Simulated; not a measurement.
# As4Nd2Ni4, PBE: a self-consistent calculation at fixed positions

Program: an electronic-structure code (development build), plane waves with its own PAW datasets. The cell is strained, with displaced atoms. It was generated, and needn't be a real material.

## Input

Lengths are in Å, energies in eV and positions fractional. Keys for the starting density, mixing and convergence are left out.

```yaml
crystal:
  lattice:
    - [4.079857, 0.107805, -0.074391]
    - [0.107805, 3.970484, -0.017159]
    - [-0.181243, -0.041805, 9.644422]
  atoms:
    - { symbol: As, position: [0.797034, 0.277995, 0.543257] }
    - { symbol: As, position: [0.254219, 0.813653, 0.495062] }
    - { symbol: As, position: [0.32304, 0.244402, 0.870568] }
    - { symbol: As, position: [0.782022, 0.737323, 0.144249] }
    - { symbol: Nd, position: [0.276566, 0.292589, 0.252456] }
    - { symbol: Nd, position: [0.71754, 0.752304, 0.768621] }
    - { symbol: Ni, position: [0.713209, 0.322882, 0.997751] }
    - { symbol: Ni, position: [0.256476, 0.764068, 0.988141] }
    - { symbol: Ni, position: [0.249121, 0.232747, 0.634925] }
    - { symbol: Ni, position: [0.773553, 0.763575, 0.378518] }
kpoints:
  mp_grid: { grid: [5, 5, 2], shift: [0.5, 0.0, 0.0] }
magnetization:
  spin_polarized: false
scf:
  occupations: { method: fermi_dirac }
  lower_state_search: "off"
hamiltonian:
  pseudopotentials: { kind: paw }
  xc: pbe
basis:
  ecutwfc: 420
```

## Result

- Free energy: -57447.3188 eV per cell, -5744.7319 eV per atom (its zero depends on the PAW datasets)
- Energy extrapolated to zero smearing: -57446.7429 eV per cell
- Valence electrons: 160
- k-points at the start of the run: 26
- Spin: not polarised

Electrons near each atom are the smooth valence density's integral over a sphere (radii in Å: As 1.40, Nd 1.40, Ni 1.38). The spheres may overlap, only waves up to 11 Å⁻¹ are summed, and the values aren't ionic charges.

| Atom | Electrons |
|---|---|
| As 1 | 14.68 |
| As 2 | 14.57 |
| As 3 | 14.95 |
| As 4 | 14.53 |
| Nd 5 | 11.63 |
| Nd 6 | 11.75 |
| Ni 7 | 18.31 |
| Ni 8 | 17.95 |
| Ni 9 | 18.62 |
| Ni 10 | 18.12 |

Long-wave Fourier components of the smooth valence density, as its integral over the cell times exp(-iG·r), in electrons:

| h k l | d, Å | Re | Im |
|---|---|---|---|
| 0 0 1 | 9.639 | 2.60 | 5.02 |
| 0 0 2 | 4.820 | 30.2 | 0.24 |
| 1 0 0 | 4.073 | -4.91 | -0.12 |
| 0 1 0 | 3.966 | -2.68 | 1.12 |
| 1 0 -1 | 3.802 | -29.9 | 7.24 |
| 1 0 1 | 3.704 | 8.21 | -5.75 |
| 0 1 -1 | 3.677 | -34.7 | -1.88 |
| 0 1 1 | 3.659 | 14.8 | 4.06 |
| 0 0 3 | 3.213 | 11.3 | 10.7 |
| 1 0 -2 | 3.169 | 3.30 | 5.38 |
| 0 1 -2 | 3.073 | 15.4 | 0.36 |
| 1 0 2 | 3.056 | -1.65 | -8.04 |
| 0 1 2 | 3.052 | -16.8 | 4.36 |
| 1 1 0 | 2.921 | -12.9 | -5.09 |

This state isn't known to be the ground state.
